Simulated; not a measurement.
# Nb, r2SCAN: a self-consistent calculation at fixed positions

Program: an electronic-structure code (development build), plane waves with its own PAW datasets. The system is an isolated atom, molecule or cluster in a periodic box.

## Input

Lengths are in Å, energies in eV and positions fractional. Keys for the starting density, mixing and convergence are left out.

```yaml
crystal:
  lattice:
    - [7.850057, 0.0, 0.0]
    - [0.0, 7.850057, 0.0]
    - [0.0, 0.0, 7.850057]
  atoms:
    - { symbol: Nb, position: [0.5, 0.5, 0.5], spin: 3.0 }
kpoints:
  mp_grid: { grid: [1, 1, 1], shift: [0.0, 0.0, 0.0] }
magnetization:
  spin_polarized: true
scf:
  occupations: { method: fermi_dirac }
hamiltonian:
  pseudopotentials: { kind: paw }
  xc: r2scan
basis:
  ecutwfc: 500
```

## Result

- Free energy: -4557.3053 eV per cell, -4557.3053 eV per atom (its zero depends on the PAW datasets)
- Energy extrapolated to zero smearing: -4557.2783 eV per cell
- Valence electrons: 13
- k-points at the start of the run: 1 (the crystal's symmetry wasn't imposed)
- Spin: collinear
- Total spin moment of the cell: about 5.0 μB

Electrons near each atom are the smooth valence density's integral over a sphere (radii in Å: Nb 1.40). The spheres may overlap, only waves up to 11 Å⁻¹ are summed, and the values aren't ionic charges. The spin moments are the program's own, from other spheres that don't overlap.

| Atom | Electrons | Spin moment, μB |
|---|---|---|
| Nb 1 | 11.10 | 4.94 |

Long-wave Fourier components of the smooth valence density, as its integral over the cell times exp(-iG·r), in electrons:

| h k l | d, Å | Re | Im |
|---|---|---|---|
| 0 0 1 | 7.850 | -11.6 | 0.00 |
| 0 1 0 | 7.850 | -11.6 | 0.00 |
| 1 0 0 | 7.850 | -11.6 | 0.00 |
| 0 1 1 | 5.551 | 10.5 | 0.00 |
| 0 1 -1 | 5.551 | 10.4 | 0.00 |
| 1 0 1 | 5.551 | 10.4 | 0.00 |
| 1 0 -1 | 5.551 | 10.5 | 0.00 |
| 1 1 0 | 5.551 | 10.4 | 0.00 |
| 1 -1 0 | 5.551 | 10.5 | 0.00 |
| 1 1 1 | 4.532 | -9.42 | 0.00 |
| 1 1 -1 | 4.532 | -9.42 | 0.00 |
| 1 -1 1 | 4.532 | -9.42 | 0.00 |
| 1 -1 -1 | 4.532 | -9.61 | 0.00 |
| 0 0 2 | 3.925 | 8.73 | 0.00 |

This state isn't known to be the ground state.
